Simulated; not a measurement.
# Si2H2Pt, r2SCAN: a self-consistent calculation at fixed positions

Program: an electronic-structure code (development build), plane waves with its own PAW datasets. The cell is a crystal's, with a point defect. It was generated, and needn't be a real material.

## Input

Lengths are in Å, energies in eV and positions fractional. Keys for the starting density, mixing and convergence are left out.

```yaml
crystal:
  lattice:
    - [4.1117, -0.02232, -0.042403]
    - [-2.07518, 3.560244, 0.039668]
    - [-0.059785, 0.030064, 5.758275]
  atoms:
    - { symbol: Si, position: [0.324613, 0.657472, 0.074667] }
    - { symbol: Si, position: [0.686521, 0.347984, 0.915591] }
    - { symbol: H, position: [0.332782, 0.670946, 0.332493] }
    - { symbol: H, position: [0.659417, 0.342589, 0.653306] }
    - { symbol: Pt, position: [0.906701, 0.991612, 0.442206] }
kpoints:
  mp_grid: { grid: [5, 5, 3], shift: [0.5, 0.0, 0.5] }
magnetization:
  spin_polarized: false
scf:
  occupations: { method: fermi_dirac, width: 0.0157 }
  lower_state_search: "off"
hamiltonian:
  pseudopotentials: { kind: paw }
  xc: r2scan
basis:
  ecutwfc: 500
```

## Result

- Free energy: -13842.7743 eV per cell, -2768.5549 eV per atom (its zero depends on the PAW datasets)
- Energy extrapolated to zero smearing: -13842.7736 eV per cell
- Valence electrons: 28
- k-points at the start of the run: 38
- Spin: not polarised

Electrons near each atom are the smooth valence density's integral over a sphere (radii in Å: Si 1.40, H 0.66, Pt 1.40). The spheres may overlap, only waves up to 11 Å⁻¹ are summed, and the values aren't ionic charges.

| Atom | Electrons |
|---|---|
| Si 1 | 3.35 |
| Si 2 | 3.31 |
| H 3 | 0.69 |
| H 4 | 0.68 |
| Pt 5 | 16.64 |

Long-wave Fourier components of the smooth valence density, as its integral over the cell times exp(-iG·r), in electrons:

| h k l | d, Å | Re | Im |
|---|---|---|---|
| 0 0 1 | 5.757 | -10.6 | -5.44 |
| 1 -1 0 | 3.574 | 8.49 | 6.37 |
| 0 1 0 | 3.549 | 10.0 | 0.71 |
| 1 0 0 | 3.541 | 8.32 | 7.01 |
| 1 -1 -1 | 3.068 | -13.5 | -1.79 |
| 0 1 1 | 3.035 | -9.01 | -4.52 |
| 1 0 -1 | 3.033 | -9.33 | -2.47 |
| 0 1 -1 | 3.007 | -12.8 | 3.52 |
| 1 -1 1 | 3.006 | -5.59 | -8.46 |
| 1 0 1 | 2.999 | -8.57 | -9.04 |
| 0 0 2 | 2.879 | 8.32 | 7.00 |
| 1 -1 -2 | 2.268 | 8.24 | -1.49 |
| 1 0 -2 | 2.248 | 7.41 | -1.09 |
| 0 1 2 | 2.247 | 5.15 | 5.50 |

This state isn't known to be the ground state.
